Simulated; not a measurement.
# Os2Si2Sm, PBE: a self-consistent calculation at fixed positions

Program: an electronic-structure code (development build), plane waves with its own PAW datasets. The cell is strained, with displaced atoms. It was generated, and needn't be a real material.

## Input

Lengths are in Å, energies in eV and positions fractional. Keys for the starting density, mixing and convergence are left out.

```yaml
crystal:
  lattice:
    - [-0.000586, 4.263249, -0.001605]
    - [4.254319, -0.000586, 7.9e-05]
    - [2.126773, 2.13323, -5.035428]
  atoms:
    - { symbol: Os, position: [0.800835, 0.222896, 0.48511] }
    - { symbol: Os, position: [0.27836, 0.768254, 0.461767] }
    - { symbol: Si, position: [0.368392, 0.348821, 0.273] }
    - { symbol: Si, position: [0.598418, 0.616339, 0.788588] }
    - { symbol: Sm, position: [0.025301, 0.018775, 0.03361] }
kpoints:
  mp_grid: { grid: [5, 5, 4], shift: [0.0, 0.5, 0.5] }
magnetization:
  spin_polarized: false
scf:
  occupations: { method: fermi_dirac }
  lower_state_search: "off"
hamiltonian:
  pseudopotentials: { kind: paw }
  xc: pbe
basis:
  ecutwfc: 420
```

## Result

- Free energy: -32282.6614 eV per cell, -6456.5323 eV per atom (its zero depends on the PAW datasets)
- Energy extrapolated to zero smearing: -32282.2908 eV per cell
- Valence electrons: 56
- k-points at the start of the run: 50
- Spin: not polarised

Electrons near each atom are the smooth valence density's integral over a sphere (radii in Å: Os 1.40, Si 1.40, Sm 1.40). The spheres may overlap, only waves up to 11 Å⁻¹ are summed, and the values aren't ionic charges.

| Atom | Electrons |
|---|---|
| Os 1 | 14.96 |
| Os 2 | 14.96 |
| Si 3 | 4.33 |
| Si 4 | 3.46 |
| Sm 5 | 13.73 |

Long-wave Fourier components of the smooth valence density, as the integral over the cell of the density times exp(-iG·r), in electrons:

| h k l | d, Å | Re | Im |
|---|---|---|---|
| 0 0 1 | 5.035 | -13.1 | -7.03 |
| 1 0 1 | 3.927 | 4.12 | -3.42 |
| 1 0 0 | 3.925 | 9.37 | -2.44 |
| 0 1 0 | 3.919 | 11.5 | -1.50 |
| 0 1 1 | 3.919 | 5.70 | -3.57 |
| 1 -1 0 | 3.012 | -6.32 | 4.57 |
| 1 1 1 | 3.011 | -8.43 | -3.03 |
| 1 0 2 | 2.638 | 10.6 | -4.07 |
| 1 0 -1 | 2.636 | 8.35 | 0.64 |
| 0 1 -1 | 2.635 | 5.08 | 1.47 |
| 0 1 2 | 2.635 | 7.17 | -4.10 |
| 1 -1 1 | 2.585 | 21.5 | -3.44 |
| 1 1 2 | 2.585 | 20.8 | -3.03 |
| 1 -1 -1 | 2.584 | 21.0 | -5.21 |

This state isn't known to be the ground state. Spin polarisation was switched off, and a magnetic state may lie much lower.
